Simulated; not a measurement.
# Cr2Se4, a composed functional: a self-consistent calculation at fixed positions

Program: an electronic-structure code (development build), plane waves with its own PAW datasets. The cell is a known structure type with other elements put in, at an estimated volume. It was generated, and needn't be a real material.

## Input

Lengths are in Å, energies in eV and positions fractional. Keys for the starting density, mixing and convergence are left out.

```yaml
crystal:
  lattice:
    - [4.83876814, 0.0, 0.0]
    - [0.0, 5.83885771, 0.0]
    - [0.0, 0.0, 3.61970351]
  atoms:
    - { symbol: Cr, position: [0.0, 0.0, 0.0] }
    - { symbol: Cr, position: [0.5, 0.5, 0.5] }
    - { symbol: Se, position: [0.2148, 0.3692, 0.0] }
    - { symbol: Se, position: [0.7852, 0.6308, 0.0] }
    - { symbol: Se, position: [0.7148, 0.1308, 0.5] }
    - { symbol: Se, position: [0.2852, 0.8692, 0.5] }
kpoints:
  mp_grid: { grid: [4, 3, 5], shift: [0.5, 0.0, 0.5] }
magnetization:
  spin_polarized: false
scf:
  occupations: { method: fermi_dirac }
  lower_state_search: "off"
hamiltonian:
  pseudopotentials: { kind: paw }
  xc:
    exchange: { pbe: { weight: 1.0, kappa: 0.486, mu: 0.1188 } }
    correlation: { pbe: { weight: 1.0, beta: 0.0567 } }
basis:
  ecutwfc: 420
```

## Result

- Free energy: -28351.4502 eV per cell, -4725.2417 eV per atom (its zero depends on the PAW datasets)
- Energy extrapolated to zero smearing: -28351.2844 eV per cell
- Valence electrons: 92
- k-points at the start of the run: 12
- Spin: not polarised

Electrons near each atom are the smooth valence density's integral over a sphere (radii in Å: Cr 1.40, Se 1.40). The spheres may overlap, only waves up to 11 Å⁻¹ are summed, and the values aren't ionic charges.

| Atom | Electrons |
|---|---|
| Cr 1 | 13.85 |
| Cr 2 | 13.85 |
| Se 3 | 15.22 |
| Se 4 | 15.22 |
| Se 5 | 15.22 |
| Se 6 | 15.22 |

Long-wave Fourier components of the smooth valence density, as the integral over the cell of the density times exp(-iG·r), in electrons:

| h k l | d, Å | Re | Im |
|---|---|---|---|
| 1 1 0 | 3.726 | 13.9 | 0.00 |
| 1 -1 0 | 3.726 | 13.9 | 0.00 |
| 0 1 1 | 3.076 | -10.8 | 0.00 |
| 0 1 -1 | 3.076 | -10.8 | 0.00 |
| 0 2 0 | 2.919 | 15.2 | 0.00 |
| 1 0 1 | 2.898 | 27.6 | 0.00 |
| 1 0 -1 | 2.898 | 27.6 | 0.00 |
| 1 1 1 | 2.596 | -28.0 | 0.00 |
| 1 1 -1 | 2.596 | -28.0 | 0.00 |
| 1 -1 1 | 2.596 | 28.0 | 0.00 |
| 1 -1 -1 | 2.596 | 28.0 | 0.00 |
| 1 2 0 | 2.500 | 37.0 | 0.00 |
| 1 -2 0 | 2.500 | -37.0 | 0.00 |
| 2 0 0 | 2.419 | -17.8 | 0.00 |

This state isn't known to be the ground state. Spin polarisation was switched off, and a magnetic state may lie much lower.
